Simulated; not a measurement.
# Ge2Cd2Ba, PBE0: a self-consistent calculation at fixed positions

Program: an electronic-structure code (development build), plane waves with its own PAW datasets. The cell is strained, with displaced atoms. It was generated, and needn't be a real material.

## Input

Lengths are in Å, energies in eV and positions fractional. Keys for the starting density, mixing and convergence are left out.

```yaml
crystal:
  lattice:
    - [-0.022554, 4.887708, 0.090444]
    - [4.871098, -0.022554, -0.077682]
    - [2.519257, 2.321987, -5.784307]
  atoms:
    - { symbol: Ge, position: [0.390322, 0.38183, 0.240386] }
    - { symbol: Ge, position: [0.613552, 0.596149, 0.763444] }
    - { symbol: Cd, position: [0.733353, 0.300786, 0.493669] }
    - { symbol: Cd, position: [0.231554, 0.795299, 0.513201] }
    - { symbol: Ba, position: [0.998479, 0.01759, 0.973307] }
kpoints:
  mp_grid: { grid: [2, 2, 2], shift: [0, 0, 0] }
magnetization:
  spin_polarized: false
scf:
  occupations: { method: gaussian, width: 0.0105 }
hamiltonian:
  pseudopotentials: { kind: paw }
  xc: pbe0
basis:
  ecutwfc: 420
```

## Result

The hybrid ran on the mesh above. Its free energy and density were then corrected to a 4×4×3 mesh, by adding the change that a PBE run showed between the two meshes.

- Free energy: -31061.2838 eV per cell, -6212.2568 eV per atom (its zero depends on the PAW datasets)
- Valence electrons: 78
- k-points at the start of the run: 8
- Spin: not polarised

Electrons near each atom are the smooth valence density's integral over a sphere (radii in Å: Ge 1.40, Cd 1.40, Ba 1.40). The spheres may overlap, only waves up to 11 Å⁻¹ are summed, and the values aren't ionic charges.

| Atom | Electrons |
|---|---|
| Ge 1 | 12.79 |
| Ge 2 | 12.80 |
| Cd 3 | 18.76 |
| Cd 4 | 18.73 |
| Ba 5 | 7.33 |

Long-wave Fourier components of the smooth valence density, as its integral over the cell times exp(-iG·r), in electrons:

| h k l | d, Å | Re | Im |
|---|---|---|---|
| 0 0 1 | 5.785 | -26.6 | 1.93 |
| 1 0 0 | 4.562 | -11.8 | 0.28 |
| 0 1 1 | 4.540 | -11.4 | -0.10 |
| 1 0 1 | 4.441 | -8.77 | 1.59 |
| 0 1 0 | 4.437 | -13.0 | -1.72 |
| 1 -1 0 | 3.463 | -1.94 | -13.0 |
| 1 1 1 | 3.434 | -3.79 | 7.40 |
| 1 0 -1 | 3.084 | 13.3 | -0.81 |
| 0 1 2 | 3.072 | 19.7 | 0.41 |
| 1 -1 -1 | 3.038 | 28.9 | 11.2 |
| 0 1 -1 | 2.977 | 16.1 | -0.61 |
| 1 0 2 | 2.974 | 12.8 | 0.45 |
| 1 1 0 | 2.958 | 33.2 | -5.19 |
| 1 1 2 | 2.949 | 27.9 | -5.45 |

This state isn't known to be the ground state.
